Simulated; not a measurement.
# Se4TiZr, a composed functional: a self-consistent calculation at fixed positions

Program: an electronic-structure code (development build), plane waves with its own PAW datasets. The cell is strained, with displaced atoms. It was generated, and needn't be a real material.

## Input

Lengths are in Å, energies in eV and positions fractional. Keys for the starting density, mixing and convergence are left out.

```yaml
crystal:
  lattice:
    - [5.868219, -0.023988, -0.07686]
    - [-0.014428, 3.541253, -0.039677]
    - [-0.07812, -0.067048, 6.060463]
  atoms:
    - { symbol: Se, position: [0.254998, 0.99612, 0.332777], spin: 0.0 }
    - { symbol: Se, position: [0.75724, 0.9917, 0.66407], spin: 0.0 }
    - { symbol: Ti, position: [0.002028, 0.998346, 0.01467], spin: 1.0 }
    - { symbol: Se, position: [0.254773, 0.495048, 0.829276], spin: 0.0 }
    - { symbol: Se, position: [0.749585, 0.507775, 0.177471], spin: 0.0 }
    - { symbol: Zr, position: [0.985216, 0.501326, 0.502026], spin: 0.0 }
kpoints:
  mp_grid: { grid: [2, 3, 2], shift: [0, 0, 0] }
magnetization:
  spin_polarized: true
scf:
  occupations: { method: fermi_dirac, width: 0.0898 }
hamiltonian:
  pseudopotentials: { kind: paw }
  xc:
    exchange: pbe
    correlation: pbe
    exx: { coeff: 0.459, omega: 0.175 }
basis:
  ecutwfc: 420
```

## Result

The hybrid ran on the mesh above. Its free energy and density were then corrected to a 3×5×3 mesh, by adding the change that a PBE run showed between the two meshes.

- Free energy: -28581.4163 eV per cell, -4763.5694 eV per atom (its zero depends on the PAW datasets)
- Valence electrons: 88
- k-points at the start of the run: 8
- Spin: collinear, with every site's spin moment under 0.01 μB

Electrons near each atom are the smooth valence density's integral over a sphere (radii in Å: Se 1.40, Ti 1.40, Zr 1.40). The spheres may overlap, only waves up to 11 Å⁻¹ are summed, and the values aren't ionic charges.

| Atom | Electrons |
|---|---|
| Se 1 | 15.27 |
| Se 2 | 15.40 |
| Ti 3 | 10.93 |
| Se 4 | 15.20 |
| Se 5 | 15.32 |
| Zr 6 | 10.43 |

Long-wave Fourier components of the smooth valence density, as its integral over the cell times exp(-iG·r), in electrons:

| h k l | d, Å | Re | Im |
|---|---|---|---|
| 0 0 1 | 6.058 | -0.88 | -1.23 |
| 1 0 0 | 5.867 | 19.4 | 0.71 |
| 1 0 -1 | 4.270 | -0.12 | -1.42 |
| 1 0 1 | 4.160 | 1.12 | -1.76 |
| 0 1 0 | 3.541 | 1.04 | 1.29 |
| 0 1 -1 | 3.087 | -8.72 | 0.33 |
| 1 -1 0 | 3.043 | 2.99 | -0.85 |
| 0 0 2 | 3.029 | -10.5 | -1.16 |
| 0 1 1 | 3.027 | -7.62 | -0.99 |
| 1 1 0 | 3.020 | 0.61 | -0.50 |
| 2 0 0 | 2.933 | -30.4 | 3.13 |
| 1 1 -1 | 2.739 | 47.5 | 0.85 |
| 1 -1 1 | 2.725 | -23.9 | 1.35 |
| 1 0 -2 | 2.720 | -22.8 | 2.33 |

This state isn't known to be the ground state.
